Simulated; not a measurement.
# Zn3Pd3, r2SCAN: a self-consistent calculation at fixed positions

Program: an electronic-structure code (development build), plane waves with its own PAW datasets. The cell is a known structure type with other elements put in, at an estimated volume. It was generated, and needn't be a real material.

## Input

Lengths are in Å, energies in eV and positions fractional. Keys for the starting density, mixing and convergence are left out.

```yaml
crystal:
  lattice:
    - [2.443901, 4.232959, 0.0]
    - [-2.443901, 4.232959, 0.0]
    - [0.0, 0.0, 4.045409]
  atoms:
    - { symbol: Zn, position: [0.5, 0.5, 0.0] }
    - { symbol: Zn, position: [0.5, 0.0, 0.0] }
    - { symbol: Zn, position: [0.0, 0.5, 0.0] }
    - { symbol: Pd, position: [0.0, 0.0, 0.0] }
    - { symbol: Pd, position: [0.3333, 0.3334, 0.5] }
    - { symbol: Pd, position: [0.6666, 0.6667, 0.5] }
kpoints:
  mp_grid: { grid: [4, 4, 5], shift: [0.0, 0.0, 0.5] }
magnetization:
  spin_polarized: false
scf:
  occupations: { method: cold, width: 0.1014 }
  lower_state_search: "off"
hamiltonian:
  pseudopotentials: { kind: paw }
  xc: r2scan
basis:
  ecutwfc: 500
```

## Result

- Free energy: -30934.7637 eV per cell, -5155.7940 eV per atom (its zero depends on the PAW datasets)
- Energy extrapolated to zero smearing: -30934.7617 eV per cell
- Valence electrons: 90
- k-points at the start of the run: 21
- Spin: not polarised

Electrons near each atom are the smooth valence density's integral over a sphere (radii in Å: Zn 1.40, Pd 1.40). The spheres may overlap, only waves up to 11 Å⁻¹ are summed, and the values aren't ionic charges.

| Atom | Electrons |
|---|---|
| Zn 1 | 12.11 |
| Zn 2 | 12.11 |
| Zn 3 | 12.11 |
| Pd 4 | 17.47 |
| Pd 5 | 17.63 |
| Pd 6 | 17.63 |

Long-wave Fourier components of the smooth valence density, as its integral over the cell times exp(-iG·r), in electrons:

| h k l | d, Å | Re | Im |
|---|---|---|---|
| 0 1 0 | 4.233 | -9.80 | 0.00 |
| 1 0 0 | 4.233 | -9.80 | 0.00 |
| 1 1 0 | 4.233 | -9.80 | 0.00 |
| 0 0 1 | 4.045 | 14.9 | 0.00 |
| 0 1 1 | 2.925 | 14.5 | 0.00 |
| 0 1 -1 | 2.925 | 14.5 | 0.00 |
| 1 0 1 | 2.925 | 14.5 | 0.00 |
| 1 0 -1 | 2.925 | 14.5 | 0.00 |
| 1 1 1 | 2.925 | 14.5 | 0.00 |
| 1 1 -1 | 2.925 | 14.5 | 0.00 |
| 1 -1 0 | 2.444 | 21.4 | 0.01 |
| 1 2 0 | 2.444 | 21.4 | -0.01 |
| 2 1 0 | 2.444 | 21.4 | 0.01 |
| 0 2 0 | 2.116 | 20.0 | 0.01 |

This state isn't known to be the ground state.
